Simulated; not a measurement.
# Sr8F15O, PBE: a self-consistent calculation at fixed positions

Program: an electronic-structure code (development build), plane waves with its own PAW datasets. The cell is a crystal's, with a point defect. It was generated, and needn't be a real material.

## Input

Lengths are in Å, energies in eV and positions fractional. Keys for the starting density, mixing and convergence are left out.

```yaml
crystal:
  lattice:
    - [0.0, 5.84560571, 5.84560571]
    - [5.84560571, 0.0, 5.84560571]
    - [5.84560571, 5.84560571, 0.0]
  atoms:
    - { symbol: Sr, position: [0.0, 0.0, 0.0] }
    - { symbol: Sr, position: [0.0, 0.0, 0.5] }
    - { symbol: Sr, position: [0.0, 0.5, 0.0] }
    - { symbol: Sr, position: [0.0, 0.5, 0.5] }
    - { symbol: Sr, position: [0.5, 0.0, 0.0] }
    - { symbol: Sr, position: [0.5, 0.0, 0.5] }
    - { symbol: Sr, position: [0.5, 0.5, 0.0] }
    - { symbol: Sr, position: [0.5, 0.5, 0.5] }
    - { symbol: F, position: [0.125, 0.125, 0.125] }
    - { symbol: F, position: [0.125, 0.125, 0.625] }
    - { symbol: F, position: [0.125, 0.625, 0.125] }
    - { symbol: F, position: [0.125, 0.625, 0.625] }
    - { symbol: F, position: [0.625, 0.125, 0.125] }
    - { symbol: F, position: [0.625, 0.125, 0.625] }
    - { symbol: F, position: [0.625, 0.625, 0.125] }
    - { symbol: F, position: [0.625, 0.625, 0.625] }
    - { symbol: F, position: [0.375, 0.375, 0.375] }
    - { symbol: F, position: [0.375, 0.375, 0.875] }
    - { symbol: F, position: [0.375, 0.875, 0.375] }
    - { symbol: F, position: [0.375, 0.875, 0.875] }
    - { symbol: F, position: [0.875, 0.375, 0.375] }
    - { symbol: F, position: [0.875, 0.375, 0.875] }
    - { symbol: F, position: [0.875, 0.875, 0.375] }
    - { symbol: O, position: [0.875, 0.875, 0.875], spin: 1.0 }
kpoints:
  mp_grid: { grid: [3, 3, 3], shift: [0.0, 0.0, 0.0] }
magnetization:
  spin_polarized: true
scf:
  occupations: { method: gaussian, width: 0.0137 }
hamiltonian:
  pseudopotentials: { kind: paw }
  xc: pbe
basis:
  ecutwfc: 420
```

## Result

- Free energy: -41092.5900 eV per cell, -1712.1912 eV per atom (its zero depends on the PAW datasets)
- Energy extrapolated to zero smearing: -41092.5900 eV per cell
- Valence electrons: 191
- k-points at the start of the run: 14 (the crystal's symmetry wasn't imposed)
- Spin: collinear
- Total spin moment of the cell: about 1.0 μB

Electrons near each atom are the smooth valence density's integral over a sphere (radii in Å: Sr 1.40, F 0.96, O 0.95). The spheres may overlap, only waves up to 11 Å⁻¹ are summed, and the values aren't ionic charges. The spin moments are the program's own, from other spheres that don't overlap.

| Atom | Electrons | Spin moment, μB |
|---|---|---|
| Sr 1 | 8.06 | 0.00 |
| Sr 2 | 8.06 | 0.00 |
| Sr 3 | 8.06 | 0.00 |
| Sr 4 | 8.04 | 0.00 |
| Sr 5 | 8.06 | 0.00 |
| Sr 6 | 8.04 | 0.00 |
| Sr 7 | 8.04 | 0.00 |
| Sr 8 | 8.04 | 0.00 |
| F 9 | 6.72 | 0.01 |
| F 10 | 6.72 | 0.00 |
| F 11 | 6.72 | 0.00 |
| F 12 | 6.71 | 0.02 |
| F 13 | 6.71 | 0.02 |
| F 14 | 6.72 | 0.00 |
| F 15 | 6.72 | 0.00 |
| F 16 | 6.72 | 0.00 |
| F 17 | 6.72 | 0.00 |
| F 18 | 6.72 | 0.00 |
| F 19 | 6.72 | 0.00 |
| F 20 | 6.72 | 0.00 |
| F 21 | 6.72 | 0.00 |
| F 22 | 6.72 | 0.00 |
| F 23 | 6.72 | 0.00 |
| O 24 | 5.43 | 0.85 |

Long-wave Fourier components of the smooth valence density, as its integral over the cell times exp(-iG·r), in electrons:

| h k l | d, Å | Re | Im |
|---|---|---|---|
| 0 1 0 | 6.750 | -0.72 | -0.73 |
| 1 0 0 | 6.750 | -0.72 | -0.73 |
| 0 0 1 | 6.750 | -0.72 | -0.73 |
| 1 1 1 | 6.750 | 0.72 | -0.73 |
| 0 1 1 | 5.846 | 0.00 | -0.97 |
| 1 0 1 | 5.846 | 0.00 | -1.09 |
| 1 1 0 | 5.846 | 0.00 | -1.09 |
| 0 1 -1 | 4.133 | -1.16 | 0.00 |
| 1 0 -1 | 4.133 | -1.03 | 0.00 |
| 1 1 2 | 4.133 | 1.03 | 0.00 |
| 1 2 1 | 4.133 | 1.03 | 0.00 |
| 1 -1 0 | 4.133 | -1.03 | 0.00 |
| 2 1 1 | 4.133 | 1.16 | 0.00 |
| 0 2 1 | 3.525 | 0.71 | -0.71 |

This state isn't known to be the ground state.
